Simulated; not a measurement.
# AuPd3Al2Ca4, PBE: a self-consistent calculation at fixed positions

Program: an electronic-structure code (development build), plane waves with its own PAW datasets. The cell is a crystal's, with a point defect. It was generated, and needn't be a real material.

## Input

Lengths are in Å, energies in eV and positions fractional. Keys for the starting density, mixing and convergence are left out.

```yaml
crystal:
  lattice:
    - [-0.05974, 5.700982, 0.056499]
    - [5.120624, -2.902375, -0.001197]
    - [1.667756, -0.091454, -7.662349]
  atoms:
    - { symbol: Au, position: [0.211367, 0.214587, 0.999104] }
    - { symbol: Pd, position: [0.047703, 0.776073, 0.497327] }
    - { symbol: Pd, position: [0.705034, 0.741796, 0.989911] }
    - { symbol: Pd, position: [0.961222, 0.230391, 0.493504] }
    - { symbol: Al, position: [0.122339, 0.018227, 0.765636] }
    - { symbol: Al, position: [0.841481, 0.960882, 0.234631] }
    - { symbol: Ca, position: [0.486539, 0.719017, 0.65191] }
    - { symbol: Ca, position: [0.824889, 0.363803, 0.85253] }
    - { symbol: Ca, position: [0.510478, 0.264364, 0.326496] }
    - { symbol: Ca, position: [0.185707, 0.713226, 0.179979] }
kpoints:
  mp_grid: { grid: [4, 4, 3], shift: [0.5, 0.5, 0.0] }
magnetization:
  spin_polarized: false
scf:
  occupations: { method: fermi_dirac }
  lower_state_search: "off"
hamiltonian:
  pseudopotentials: { kind: paw }
  xc: pbe
basis:
  ecutwfc: 420
```

## Result

- Free energy: -42416.4163 eV per cell, -4241.6416 eV per atom (its zero depends on the PAW datasets)
- Energy extrapolated to zero smearing: -42416.3373 eV per cell
- Valence electrons: 119
- k-points at the start of the run: 24
- Spin: not polarised

Electrons near each atom are the smooth valence density's integral over a sphere (radii in Å: Au 1.40, Pd 1.40, Al 1.40, Ca 1.40). The spheres may overlap, only waves up to 11 Å⁻¹ are summed, and the values aren't ionic charges.

| Atom | Electrons |
|---|---|
| Au 1 | 18.10 |
| Pd 2 | 17.32 |
| Pd 3 | 17.37 |
| Pd 4 | 17.27 |
| Al 5 | 2.37 |
| Al 6 | 2.29 |
| Ca 7 | 8.48 |
| Ca 8 | 8.46 |
| Ca 9 | 8.49 |
| Ca 10 | 8.53 |

Long-wave Fourier components of the smooth valence density, as its integral over the cell times exp(-iG·r), in electrons:

| h k l | d, Å | Re | Im |
|---|---|---|---|
| 0 0 1 | 7.670 | 1.05 | -1.39 |
| 1 -1 0 | 4.981 | 15.3 | 0.75 |
| 0 1 0 | 4.980 | 1.42 | 1.58 |
| 1 0 0 | 4.913 | 22.2 | -1.60 |
| 0 1 1 | 4.638 | -6.00 | -4.17 |
| 1 -1 -1 | 4.429 | 35.6 | -1.30 |
| 1 0 1 | 4.307 | -26.4 | 1.17 |
| 1 0 -1 | 3.986 | -8.59 | 1.66 |
| 1 -1 1 | 3.964 | 14.6 | 3.55 |
| 0 0 2 | 3.835 | 40.6 | 3.94 |
| 0 1 -1 | 3.830 | -1.54 | 1.89 |
| 0 1 2 | 3.398 | 26.1 | -3.11 |
| 1 -1 -2 | 3.233 | 14.8 | 5.47 |
| 1 0 2 | 3.156 | 14.0 | 3.34 |

This state isn't known to be the ground state.
